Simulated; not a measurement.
# Al15N16, r2SCAN: a self-consistent calculation at fixed positions

Program: an electronic-structure code (development build), plane waves with its own PAW datasets. The cell is a slab in vacuum. It was generated, and needn't be a real material.

## Input

Lengths are in Å, energies in eV and positions fractional. Keys for the starting density, mixing and convergence are left out.

```yaml
crystal:
  lattice:
    - [12.50067399, 0.0, 0.0]
    - [-6.25033699, 10.82590124, 0.0]
    - [0.0, 0.0, 12.0]
  atoms:
    - { symbol: Al, position: [0.0, 0.25, 0.5] }
    - { symbol: Al, position: [0.0, 0.5, 0.5] }
    - { symbol: Al, position: [0.0, 0.75, 0.5] }
    - { symbol: Al, position: [0.25, 0.0, 0.5] }
    - { symbol: Al, position: [0.25, 0.25, 0.5] }
    - { symbol: Al, position: [0.25, 0.5, 0.5] }
    - { symbol: Al, position: [0.25, 0.75, 0.5] }
    - { symbol: Al, position: [0.5, 0.0, 0.5] }
    - { symbol: Al, position: [0.5, 0.25, 0.5] }
    - { symbol: Al, position: [0.5, 0.5, 0.5] }
    - { symbol: Al, position: [0.5, 0.75, 0.5] }
    - { symbol: Al, position: [0.75, 0.0, 0.5] }
    - { symbol: Al, position: [0.75, 0.25, 0.5] }
    - { symbol: Al, position: [0.75, 0.5, 0.5] }
    - { symbol: Al, position: [0.75, 0.75, 0.5] }
    - { symbol: "N", position: [0.083333333, 0.166666667, 0.5], spin: 0.6667 }
    - { symbol: "N", position: [0.083333333, 0.416666667, 0.5] }
    - { symbol: "N", position: [0.083333333, 0.666666667, 0.5] }
    - { symbol: "N", position: [0.083333333, 0.916666667, 0.5], spin: 0.6667 }
    - { symbol: "N", position: [0.333333333, 0.166666667, 0.5] }
    - { symbol: "N", position: [0.333333333, 0.416666667, 0.5] }
    - { symbol: "N", position: [0.333333333, 0.666666667, 0.5] }
    - { symbol: "N", position: [0.333333333, 0.916666667, 0.5] }
    - { symbol: "N", position: [0.583333333, 0.166666667, 0.5] }
    - { symbol: "N", position: [0.583333333, 0.416666667, 0.5] }
    - { symbol: "N", position: [0.583333333, 0.666666667, 0.5] }
    - { symbol: "N", position: [0.583333333, 0.916666667, 0.5] }
    - { symbol: "N", position: [0.833333333, 0.166666667, 0.5] }
    - { symbol: "N", position: [0.833333333, 0.416666667, 0.5] }
    - { symbol: "N", position: [0.833333333, 0.666666667, 0.5] }
    - { symbol: "N", position: [0.833333333, 0.916666667, 0.5], spin: 0.6667 }
kpoints:
  mp_grid: { grid: [2, 2, 1], shift: [0.0, 0.0, 0.0] }
magnetization:
  spin_polarized: true
scf:
  occupations: { method: gaussian, width: 0.0149 }
hamiltonian:
  pseudopotentials: { kind: paw }
  xc: r2scan
basis:
  ecutwfc: 500
total_charge: -1
```

## Result

- Free energy: -14287.7718 eV per cell, -460.8959 eV per atom (its zero depends on the PAW datasets)
- Energy extrapolated to zero smearing: -14287.7718 eV per cell
- Valence electrons: 126
- k-points at the start of the run: 2
- Spin: collinear
- Total spin moment of the cell: about 2.0 μB

Electrons near each atom are the smooth valence density's integral over a sphere (radii in Å: Al 1.40, N 1.02). The spheres may overlap, only waves up to 11 Å⁻¹ are summed, and the values aren't ionic charges. The spin moments are the program's own, from other spheres that don't overlap.

| Atom | Electrons | Spin moment, μB |
|---|---|---|
| Al 1 | 3.38 | 0.00 |
| Al 2 | 3.39 | 0.00 |
| Al 3 | 3.38 | 0.00 |
| Al 4 | 3.38 | 0.00 |
| Al 5 | 3.38 | 0.00 |
| Al 6 | 3.39 | 0.00 |
| Al 7 | 3.39 | 0.00 |
| Al 8 | 3.39 | 0.00 |
| Al 9 | 3.40 | 0.00 |
| Al 10 | 3.39 | 0.00 |
| Al 11 | 3.39 | 0.00 |
| Al 12 | 3.38 | 0.00 |
| Al 13 | 3.40 | 0.00 |
| Al 14 | 3.40 | 0.00 |
| Al 15 | 3.38 | 0.00 |
| N 16 | 4.80 | 0.45 |
| N 17 | 5.14 | 0.02 |
| N 18 | 5.14 | 0.02 |
| N 19 | 4.80 | 0.45 |
| N 20 | 5.14 | -0.01 |
| N 21 | 5.14 | 0.02 |
| N 22 | 5.15 | 0.00 |
| N 23 | 5.14 | 0.02 |
| N 24 | 5.15 | 0.00 |
| N 25 | 5.15 | 0.00 |
| N 26 | 5.14 | 0.02 |
| N 27 | 5.14 | 0.02 |
| N 28 | 5.14 | -0.01 |
| N 29 | 5.15 | 0.00 |
| N 30 | 5.14 | -0.01 |
| N 31 | 4.80 | 0.45 |

Long-wave Fourier components of the smooth valence density, as its integral over the cell times exp(-iG·r), in electrons:

| h k l | d, Å | Re | Im |
|---|---|---|---|
| 0 0 1 | 12.000 | -120 | 0.00 |
| 0 1 0 | 10.826 | -2.23 | -0.01 |
| 1 0 0 | 10.826 | -2.23 | 0.01 |
| 1 -1 0 | 10.826 | -2.23 | -0.01 |
| 0 1 1 | 8.038 | 2.11 | 0.01 |
| 0 1 -1 | 8.038 | 2.11 | 0.01 |
| 1 0 1 | 8.038 | 2.11 | -0.01 |
| 1 0 -1 | 8.038 | 2.11 | -0.01 |
| 1 -1 1 | 8.038 | 2.11 | 0.01 |
| 1 -1 -1 | 8.038 | 2.11 | 0.01 |
| 1 1 0 | 6.250 | -1.72 | 0.00 |
| 1 -2 0 | 6.250 | -1.72 | 0.00 |
| 2 -1 0 | 6.250 | -1.72 | 0.00 |
| 0 0 2 | 6.000 | 104 | 0.00 |

This state isn't known to be the ground state.
